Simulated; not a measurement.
# K3La3O6, PBE: a self-consistent calculation at fixed positions

Program: an electronic-structure code (development build), plane waves with its own PAW datasets. The cell is a slab in vacuum. It was generated, and needn't be a real material.

## Input

Lengths are in Å, energies in eV and positions fractional. Keys for the starting density, mixing and convergence are left out.

```yaml
crystal:
  lattice:
    - [3.805097, 0.0, 0.0]
    - [-1.968583, 3.212508, 0.0]
    - [0.0, 0.0, 27.72917]
  atoms:
    - { symbol: K, position: [0.829816, 0.26941, 0.140703] }
    - { symbol: K, position: [0.491371, 0.624221, 0.370408] }
    - { symbol: K, position: [0.127554, 0.999787, 0.598064] }
    - { symbol: La, position: [0.445416, 0.547463, 0.025434] }
    - { symbol: La, position: [0.134676, 0.92226, 0.257974] }
    - { symbol: La, position: [0.817665, 0.285864, 0.485771] }
    - { symbol: O, position: [0.108186, 0.914029, 0.07664] }
    - { symbol: O, position: [0.791455, 0.274597, 0.304857] }
    - { symbol: O, position: [0.495148, 0.670078, 0.536916] }
    - { symbol: O, position: [0.482126, 0.579776, 0.210095] }
    - { symbol: O, position: [0.128871, 0.970197, 0.432294] }
    - { symbol: O, position: [0.839088, 0.371477, 0.660137] }
kpoints:
  mp_grid: { grid: [6, 6, 1], shift: [0.0, 0.0, 0.0] }
magnetization:
  spin_polarized: false
scf:
  occupations: { method: fermi_dirac }
  lower_state_search: "off"
hamiltonian:
  pseudopotentials: { kind: paw }
  xc: pbe
basis:
  ecutwfc: 420
```

## Result

- Free energy: -26776.1843 eV per cell, -2231.3487 eV per atom (its zero depends on the PAW datasets)
- Energy extrapolated to zero smearing: -26775.9959 eV per cell
- Valence electrons: 96
- k-points at the start of the run: 20
- Spin: not polarised

Electrons near each atom are the smooth valence density's integral over a sphere (radii in Å: K 1.40, La 1.40, O 0.95). The spheres may overlap, only waves up to 11 Å⁻¹ are summed, and the values aren't ionic charges.

| Atom | Electrons |
|---|---|
| K 1 | 7.87 |
| K 2 | 7.90 |
| K 3 | 7.88 |
| La 4 | 8.20 |
| La 5 | 8.22 |
| La 6 | 8.17 |
| O 7 | 5.55 |
| O 8 | 5.60 |
| O 9 | 5.58 |
| O 10 | 5.59 |
| O 11 | 5.56 |
| O 12 | 5.21 |

Long-wave Fourier components of the smooth valence density, as the integral over the cell of the density times exp(-iG·r), in electrons:

| h k l | d, Å | Re | Im |
|---|---|---|---|
| 0 0 1 | 27.729 | -18.2 | -31.9 |
| 0 0 2 | 13.865 | 10.5 | -15.9 |
| 0 0 3 | 9.243 | 3.38 | 1.48 |
| 0 0 4 | 6.932 | 4.14 | -7.36 |
| 0 0 5 | 5.546 | 0.60 | -12.9 |
| 0 0 6 | 4.622 | 0.98 | -0.86 |
| 0 0 7 | 3.961 | -1.58 | -0.84 |
| 0 0 8 | 3.466 | 3.12 | -5.57 |
| 1 -1 0 | 3.303 | 3.70 | -0.68 |
| 1 -1 1 | 3.280 | 3.13 | -2.12 |
| 1 -1 -1 | 3.280 | -0.90 | 2.44 |
| 1 0 0 | 3.244 | 2.78 | 1.17 |
| 1 0 1 | 3.222 | -1.52 | 0.80 |
| 1 0 -1 | 3.222 | -2.02 | -5.05 |

This state isn't known to be the ground state.
